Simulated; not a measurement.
# Co4Re2Ge4, r2SCAN: a self-consistent calculation at fixed positions

Program: an electronic-structure code (development build), plane waves with its own PAW datasets. The cell is a known structure type with other elements put in, then strained and with its atoms displaced. It was generated, and needn't be a real material.

## Input

Lengths are in Å, energies in eV and positions fractional. Keys for the starting density, mixing and convergence are left out.

```yaml
crystal:
  lattice:
    - [6.178919, -0.096136, -0.028474]
    - [-0.096136, 6.209047, -0.045099]
    - [-0.016448, -0.026051, 3.605821]
  atoms:
    - { symbol: Co, position: [0.189717, 0.679117, 0.494332] }
    - { symbol: Co, position: [0.313665, 0.136004, 0.542104] }
    - { symbol: Co, position: [0.843561, 0.327605, 0.4877] }
    - { symbol: Co, position: [0.679474, 0.817804, 0.491383] }
    - { symbol: Re, position: [0.974969, 0.987871, 0.020785] }
    - { symbol: Re, position: [0.4998, 0.488335, 0.0086] }
    - { symbol: Ge, position: [0.390126, 0.858177, 0.003129] }
    - { symbol: Ge, position: [0.115898, 0.36605, 0.084365] }
    - { symbol: Ge, position: [0.628022, 0.161603, 0.025849] }
    - { symbol: Ge, position: [0.888269, 0.617131, 0.989275] }
kpoints:
  mp_grid: { grid: [3, 3, 5], shift: [0.0, 0.5, 0.0] }
magnetization:
  spin_polarized: false
scf:
  occupations: { method: cold, width: 0.2223 }
  lower_state_search: "off"
hamiltonian:
  pseudopotentials: { kind: paw }
  xc: r2scan
basis:
  ecutwfc: 500
```

## Result

- Free energy: -59492.0968 eV per cell, -5949.2097 eV per atom (its zero depends on the PAW datasets)
- Energy extrapolated to zero smearing: -59492.0929 eV per cell
- Valence electrons: 154
- k-points at the start of the run: 23
- Spin: not polarised

Electrons near each atom are the smooth valence density's integral over a sphere (radii in Å: Co 1.39, Re 1.40, Ge 1.40). The spheres may overlap, only waves up to 11 Å⁻¹ are summed, and the values aren't ionic charges.

| Atom | Electrons |
|---|---|
| Co 1 | 16.74 |
| Co 2 | 16.61 |
| Co 3 | 16.95 |
| Co 4 | 16.70 |
| Re 5 | 13.71 |
| Re 6 | 13.88 |
| Ge 7 | 13.58 |
| Ge 8 | 13.77 |
| Ge 9 | 13.86 |
| Ge 10 | 13.80 |

Long-wave Fourier components of the smooth valence density, as its integral over the cell times exp(-iG·r), in electrons:

| h k l | d, Å | Re | Im |
|---|---|---|---|
| 0 1 0 | 6.206 | -0.51 | 0.94 |
| 1 0 0 | 6.176 | 2.07 | 1.02 |
| 1 -1 0 | 4.448 | -15.0 | 0.56 |
| 1 1 0 | 4.311 | -9.53 | -4.75 |
| 0 0 1 | 3.605 | 6.07 | -7.15 |
| 0 1 -1 | 3.138 | -1.01 | -6.81 |
| 1 0 -1 | 3.127 | -3.83 | 8.28 |
| 0 2 0 | 3.103 | -15.3 | 0.96 |
| 1 0 1 | 3.101 | -0.59 | -0.48 |
| 0 1 1 | 3.098 | -6.24 | 0.90 |
| 2 0 0 | 3.088 | -10.5 | 4.74 |
| 1 -2 0 | 2.808 | 14.5 | -5.07 |
| 1 -1 1 | 2.806 | 15.7 | 0.59 |
| 2 -1 0 | 2.800 | -8.50 | 5.32 |

This state isn't known to be the ground state.
